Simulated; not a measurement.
# Dy3H6Y2Bi2, PBE: a self-consistent calculation at fixed positions

Program: an electronic-structure code (development build), plane waves with its own PAW datasets. The cell is a stack of two films. It was generated, and needn't be a real material.

## Input

Lengths are in Å, energies in eV and positions fractional. Keys for the starting density, mixing and convergence are left out.

```yaml
crystal:
  lattice:
    - [4.16369, 0.004034, -0.041113]
    - [-2.085338, -3.532535, 0.030655]
    - [-0.170202, -0.048271, 16.97682]
  atoms:
    - { symbol: Dy, position: [0.208452, 0.512036, 0.127486] }
    - { symbol: Dy, position: [0.868224, 0.844238, 0.266741] }
    - { symbol: Dy, position: [0.524112, 0.167269, 0.411499] }
    - { symbol: H, position: [0.213508, 0.524016, 0.017545] }
    - { symbol: H, position: [0.859695, 0.842382, 0.159641] }
    - { symbol: H, position: [0.519905, 0.175129, 0.301353] }
    - { symbol: H, position: [0.513915, 0.162887, 0.086235] }
    - { symbol: H, position: [0.205092, 0.516746, 0.233841] }
    - { symbol: H, position: [0.876224, 0.838768, 0.371575] }
    - { symbol: "Y", position: [0.582502, 0.766241, 0.65804] }
    - { symbol: "Y", position: [0.933277, 0.433337, 0.922701] }
    - { symbol: Bi, position: [0.938886, 0.452748, 0.524632] }
    - { symbol: Bi, position: [0.264664, 0.114486, 0.791772] }
kpoints:
  mp_grid: { grid: [5, 5, 1], shift: [0.5, 0.0, 0.5] }
magnetization:
  spin_polarized: false
scf:
  occupations: { method: fermi_dirac }
  lower_state_search: "off"
hamiltonian:
  pseudopotentials: { kind: paw }
  xc: pbe
basis:
  ecutwfc: 420
```

## Result

- Free energy: -64392.5208 eV per cell, -4953.2708 eV per atom (its zero depends on the PAW datasets)
- Energy extrapolated to zero smearing: -64391.3970 eV per cell
- Valence electrons: 118
- k-points at the start of the run: 13
- Spin: not polarised

Electrons near each atom are the smooth valence density's integral over a sphere (radii in Å: Dy 1.40, H 0.66, Y 1.40, Bi 1.40). The spheres may overlap, only waves up to 11 Å⁻¹ are summed, and the values aren't ionic charges.

| Atom | Electrons |
|---|---|
| Dy 1 | 18.01 |
| Dy 2 | 18.11 |
| Dy 3 | 18.21 |
| H 4 | 0.76 |
| H 5 | 0.73 |
| H 6 | 0.71 |
| H 7 | 0.60 |
| H 8 | 0.73 |
| H 9 | 0.73 |
| Y 10 | 8.76 |
| Y 11 | 8.81 |
| Bi 12 | 13.16 |
| Bi 13 | 12.96 |

Long-wave Fourier components of the smooth valence density, as its integral over the cell times exp(-iG·r), in electrons:

| h k l | d, Å | Re | Im |
|---|---|---|---|
| 0 0 1 | 16.974 | -10.7 | -17.7 |
| 0 0 2 | 8.487 | -8.56 | 3.18 |
| 0 0 3 | 5.658 | -15.0 | -6.26 |
| 0 0 4 | 4.244 | -4.19 | 2.25 |
| 1 -1 0 | 3.589 | -7.09 | -2.67 |
| 1 0 0 | 3.583 | 7.30 | -1.58 |
| 0 1 0 | 3.530 | -6.06 | -4.58 |
| 1 -1 -1 | 3.526 | 1.93 | 18.3 |
| 1 0 -1 | 3.516 | 5.48 | -12.7 |
| 1 -1 1 | 3.497 | 9.67 | 12.1 |
| 1 0 1 | 3.496 | 18.6 | -24.5 |
| 0 1 1 | 3.460 | -3.51 | 6.52 |
| 0 1 -1 | 3.453 | -20.1 | 3.66 |
| 0 0 5 | 3.395 | -6.29 | 0.29 |

This state isn't known to be the ground state.
